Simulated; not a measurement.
# B2IrRh2Hf, PBEsol with spin-orbit coupling: a self-consistent calculation at fixed positions

Program: an electronic-structure code (development build), plane waves with its own PAW datasets. The cell is a crystal's, with a point defect. It was generated, and needn't be a real material.

## Input

Lengths are in Å, energies in eV and positions fractional. Keys for the starting density, mixing and convergence are left out.

```yaml
crystal:
  lattice:
    - [2.724101, 4.507638, 0.023266]
    - [-2.540536, 4.401656, 0.028305]
    - [-0.003161, 0.018677, 3.19362]
  atoms:
    - { symbol: B, position: [0.321939, 0.355634, 0.048313] }
    - { symbol: B, position: [0.665987, 0.685763, 0.961477] }
    - { symbol: Ir, position: [0.493553, 0.52173, 0.475613], spin: 1, spin_axis: [-0.00099, 0.00585, 0.99998] }
    - { symbol: Rh, position: [0.537993, 0.000816, 0.486217], spin: 1, spin_axis: [-0.00099, 0.00585, 0.99998] }
    - { symbol: Rh, position: [0.038034, 0.477654, 0.458302], spin: 1, spin_axis: [-0.00099, 0.00585, 0.99998] }
    - { symbol: Hf, position: [0.969283, 0.980232, 0.000336] }
kpoints:
  mp_grid: { grid: [4, 4, 6], shift: [0.0, 0.0, 0.0] }
magnetization:
  noncollinear: true
  spin_orbit: true
scf:
  occupations: { method: fermi_dirac }
hamiltonian:
  pseudopotentials: { kind: paw_fr }
  xc: pbesol
basis:
  ecutwfc: 420
```

## Result

- Free energy: -40435.3778 eV per cell, -6739.2296 eV per atom (its zero depends on the PAW datasets)
- Energy extrapolated to zero smearing: -40435.3426 eV per cell
- Valence electrons: 83
- k-points at the start of the run: 96
- Spin: spinor wavefunctions, with every site's spin moment under 0.01 μB

Electrons near each atom are the smooth valence density's integral over a sphere (radii in Å: B 1.15, Ir 1.40, Rh 1.40, Hf 1.40). The spheres may overlap, only waves up to 11 Å⁻¹ are summed, and the values aren't ionic charges.

| Atom | Electrons |
|---|---|
| B 1 | 3.50 |
| B 2 | 3.11 |
| Ir 3 | 16.54 |
| Rh 4 | 16.98 |
| Rh 5 | 16.95 |
| Hf 6 | 23.92 |

Long-wave Fourier components of the smooth valence density, as its integral over the cell times exp(-iG·r), in electrons:

| h k l | d, Å | Re | Im |
|---|---|---|---|
| 1 0 0 | 4.613 | 5.65 | 3.49 |
| 1 1 0 | 4.452 | 4.32 | 10.2 |
| 0 1 0 | 4.451 | 6.01 | 2.74 |
| 0 0 1 | 3.193 | -11.6 | -5.71 |
| 2 1 0 | 2.631 | 6.60 | 6.90 |
| 1 -1 0 | 2.631 | 8.21 | 8.77 |
| 1 0 1 | 2.631 | 22.2 | 2.98 |
| 1 0 -1 | 2.621 | 24.1 | 3.59 |
| 1 1 1 | 2.609 | 24.3 | 4.52 |
| 0 1 1 | 2.604 | 21.7 | 5.25 |
| 0 1 -1 | 2.585 | 22.9 | -0.73 |
| 1 1 -1 | 2.581 | 22.4 | 0.74 |
| 1 2 0 | 2.541 | 7.93 | 10.7 |
| 2 0 0 | 2.306 | 33.7 | -1.72 |

This state isn't known to be the ground state.
